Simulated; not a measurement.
# Cu10Dy2, r2SCAN: a self-consistent calculation at fixed positions

Program: an electronic-structure code (development build), plane waves with its own PAW datasets. The cell is strained, with displaced atoms. It was generated, and needn't be a real material.

## Input

Lengths are in Å, energies in eV and positions fractional. Keys for the starting density, mixing and convergence are left out.

```yaml
crystal:
  lattice:
    - [-3.52358, 0.004333, 3.524929]
    - [3.529683, -0.005313, 3.531033]
    - [-0.009646, 7.061852, -0.00098]
  atoms:
    - { symbol: Cu, position: [0.998256, 0.249325, 0.614333] }
    - { symbol: Cu, position: [0.470574, 0.71104, 0.141596] }
    - { symbol: Cu, position: [0.256277, 0.499064, 0.865264] }
    - { symbol: Cu, position: [0.773422, 0.005373, 0.403563] }
    - { symbol: Cu, position: [0.256109, 0.02233, 0.370594] }
    - { symbol: Cu, position: [0.742258, 0.490655, 0.859639] }
    - { symbol: Cu, position: [0.023093, 0.760139, 0.606779] }
    - { symbol: Cu, position: [0.480071, 0.24194, 0.131327] }
    - { symbol: Dy, position: [0.010483, 0.982994, 0.007113] }
    - { symbol: Dy, position: [0.500575, 0.500913, 0.531312] }
    - { symbol: Cu, position: [0.992166, 0.4884, 0.230497] }
    - { symbol: Cu, position: [0.517434, 0.012313, 0.738313] }
kpoints:
  mp_grid: { grid: [4, 4, 3], shift: [0.5, 0.0, 0.0] }
magnetization:
  spin_polarized: false
scf:
  occupations: { method: fermi_dirac, width: 0.1434 }
  lower_state_search: standard
hamiltonian:
  pseudopotentials: { kind: paw }
  xc: r2scan
basis:
  ecutwfc: 500
```

## Result

- Free energy: -87540.3118 eV per cell, -7295.0260 eV per atom (its zero depends on the PAW datasets)
- Energy extrapolated to zero smearing: -87539.7210 eV per cell
- Valence electrons: 230
- k-points at the start of the run: 24
- Spin: not polarised

Electrons near each atom are the smooth valence density's integral over a sphere (radii in Å: Cu 1.40, Dy 1.40). The spheres may overlap, only waves up to 11 Å⁻¹ are summed, and the values aren't ionic charges.

| Atom | Electrons |
|---|---|
| Cu 1 | 18.87 |
| Cu 2 | 18.66 |
| Cu 3 | 18.76 |
| Cu 4 | 18.84 |
| Cu 5 | 18.83 |
| Cu 6 | 18.70 |
| Cu 7 | 18.79 |
| Cu 8 | 18.70 |
| Dy 9 | 17.84 |
| Dy 10 | 17.99 |
| Cu 11 | 18.26 |
| Cu 12 | 18.34 |

Long-wave Fourier components of the smooth valence density, as its integral over the cell times exp(-iG·r), in electrons:

| h k l | d, Å | Re | Im |
|---|---|---|---|
| 0 0 1 | 7.062 | -6.71 | 2.70 |
| 0 1 0 | 4.993 | -2.39 | -5.32 |
| 1 0 0 | 4.984 | 0.61 | -6.07 |
| 0 1 -1 | 4.081 | -21.7 | 15.2 |
| 1 0 1 | 4.075 | -22.0 | 1.94 |
| 0 1 1 | 4.073 | -21.9 | -12.6 |
| 1 0 -1 | 4.069 | -8.83 | -12.3 |
| 0 0 2 | 3.531 | -2.84 | -13.2 |
| 1 1 0 | 3.528 | 6.65 | 2.35 |
| 1 -1 0 | 3.527 | 1.21 | -1.48 |
| 1 -1 1 | 3.159 | -2.60 | -6.26 |
| 1 1 -1 | 3.156 | 5.55 | -3.34 |
| 1 1 1 | 3.156 | -5.58 | 3.15 |
| 1 -1 -1 | 3.152 | 1.73 | -2.06 |

This state isn't known to be the ground state.
